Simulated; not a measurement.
# Ca2C, a composed functional: a self-consistent calculation at fixed positions

Program: an electronic-structure code (development build), plane waves with its own PAW datasets. The cell is a known structure type with other elements put in, then strained and with its atoms displaced. It was generated, and needn't be a real material.

## Input

Lengths are in Å, energies in eV and positions fractional. Keys for the starting density, mixing and convergence are left out.

```yaml
crystal:
  lattice:
    - [1.848363, 3.204315, -0.003539]
    - [-1.848158, 3.204196, -0.000698]
    - [-1.85318, 1.063757, 6.441814]
  atoms:
    - { symbol: Ca, position: [0.258229, 0.470705, 0.809455] }
    - { symbol: Ca, position: [0.762216, 0.519057, 0.197154] }
    - { symbol: C, position: [0.989111, 0.015184, 0.994539] }
kpoints:
  mp_grid: { grid: [6, 6, 3], shift: [0.5, 0.5, 0.0] }
magnetization:
  spin_polarized: false
scf:
  occupations: { method: fermi_dirac }
  lower_state_search: "off"
hamiltonian:
  pseudopotentials: { kind: paw }
  xc: { exchange: r2scan, correlation: pbe }
basis:
  ecutwfc: 500
```

## Result

- Free energy: -3894.1396 eV per cell, -1298.0465 eV per atom (its zero depends on the PAW datasets)
- Energy extrapolated to zero smearing: -3894.0835 eV per cell
- Valence electrons: 24
- k-points at the start of the run: 54
- Spin: not polarised

Electrons near each atom are the smooth valence density's integral over a sphere (radii in Å: Ca 1.40, C 1.06). The spheres may overlap, only waves up to 11 Å⁻¹ are summed, and the values aren't ionic charges.

| Atom | Electrons |
|---|---|
| Ca 1 | 8.61 |
| Ca 2 | 8.57 |
| C 3 | 3.60 |

Long-wave Fourier components of the smooth valence density, as its integral over the cell times exp(-iG·r), in electrons:

| h k l | d, Å | Re | Im |
|---|---|---|---|
| 0 0 1 | 6.441 | 9.83 | 0.02 |
| 0 0 2 | 3.220 | -6.35 | 0.55 |
| 1 1 0 | 3.162 | 0.80 | -0.01 |
| 0 1 1 | 3.159 | 0.38 | -0.20 |
| 1 0 0 | 3.158 | 2.86 | 0.19 |
| 1 0 -1 | 3.041 | -8.09 | 0.55 |
| 1 1 1 | 3.040 | -8.66 | 0.61 |
| 0 1 0 | 3.039 | -8.75 | -0.60 |
| 1 1 -1 | 2.672 | 10.9 | -0.22 |
| 0 1 2 | 2.670 | 10.8 | -0.16 |
| 1 0 1 | 2.667 | 11.6 | -0.59 |
| 1 0 -2 | 2.468 | -4.42 | 0.14 |
| 1 1 2 | 2.465 | -3.08 | 0.42 |
| 0 1 -1 | 2.465 | -2.80 | -0.47 |

This state isn't known to be the ground state.
